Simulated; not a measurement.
# Cu5I5, r2SCAN: a self-consistent calculation at fixed positions

Program: an electronic-structure code (development build), plane waves with its own PAW datasets. The cell is a crystal's, with a point defect. It was generated, and needn't be a real material.

## Input

Lengths are in Å, energies in eV and positions fractional. Keys for the starting density, mixing and convergence are left out.

```yaml
crystal:
  lattice:
    - [0.13608, 5.320268, -0.140612]
    - [2.612326, -2.397387, -7.108757]
    - [-7.697359, 2.460141, -0.055807]
  atoms:
    - { symbol: Cu, position: [0.993787, 0.990396, 0.000191] }
    - { symbol: Cu, position: [0.256214, 0.236857, 0.715397] }
    - { symbol: Cu, position: [0.788292, 0.762686, 0.259565] }
    - { symbol: I, position: [0.100974, 0.763256, 0.570688] }
    - { symbol: Cu, position: [0.902007, 0.214498, 0.443344] }
    - { symbol: I, position: [0.498854, 0.506278, 0.507282] }
    - { symbol: I, position: [0.168201, 0.459698, 0.151456] }
    - { symbol: Cu, position: [0.864826, 0.533206, 0.852871] }
    - { symbol: I, position: [0.413981, 0.987114, 0.22936] }
    - { symbol: I, position: [0.646827, 0.015618, 0.763454] }
kpoints:
  mp_grid: { grid: [4, 3, 3], shift: [0.0, 0.5, 0.5] }
magnetization:
  spin_polarized: false
scf:
  occupations: { method: cold, width: 0.1562 }
  lower_state_search: "off"
hamiltonian:
  pseudopotentials: { kind: paw }
  xc: r2scan
total_charge: -1
basis:
  ecutwfc: 500
```

## Result

- Free energy: -70781.1733 eV per cell, -7078.1173 eV per atom (its zero depends on the PAW datasets)
- Energy extrapolated to zero smearing: -70781.1724 eV per cell
- Valence electrons: 181
- k-points at the start of the run: 19
- Spin: not polarised

Electrons near each atom are the smooth valence density's integral over a sphere (radii in Å: Cu 1.40, I 1.40). The spheres may overlap, only waves up to 11 Å⁻¹ are summed, and the values aren't ionic charges.

| Atom | Electrons |
|---|---|
| Cu 1 | 17.94 |
| Cu 2 | 17.93 |
| Cu 3 | 17.95 |
| I 4 | 15.15 |
| Cu 5 | 17.92 |
| I 6 | 15.08 |
| I 7 | 15.06 |
| Cu 8 | 17.91 |
| I 9 | 15.07 |
| I 10 | 15.09 |

Long-wave Fourier components of the smooth valence density, as its integral over the cell times exp(-iG·r), in electrons:

| h k l | d, Å | Re | Im |
|---|---|---|---|
| 0 0 1 | 7.268 | -9.96 | 2.56 |
| 0 1 0 | 7.166 | 8.86 | -0.95 |
| 0 1 -1 | 6.328 | -7.37 | 9.64 |
| 1 0 0 | 5.028 | 29.5 | 6.41 |
| 1 -1 1 | 4.774 | 18.0 | -7.10 |
| 1 0 1 | 4.574 | 18.2 | 3.72 |
| 1 -1 0 | 4.514 | 17.1 | 1.75 |
| 0 1 1 | 4.392 | 28.6 | 2.66 |
| 0 1 -2 | 3.825 | -16.2 | -0.99 |
| 1 1 0 | 3.808 | -20.5 | 6.50 |
| 1 0 -1 | 3.802 | 11.3 | 0.94 |
| 0 2 -1 | 3.781 | 33.4 | 3.57 |
| 0 0 2 | 3.634 | -14.1 | -1.85 |
| 1 -1 2 | 3.614 | 13.8 | -2.51 |

This state isn't known to be the ground state.
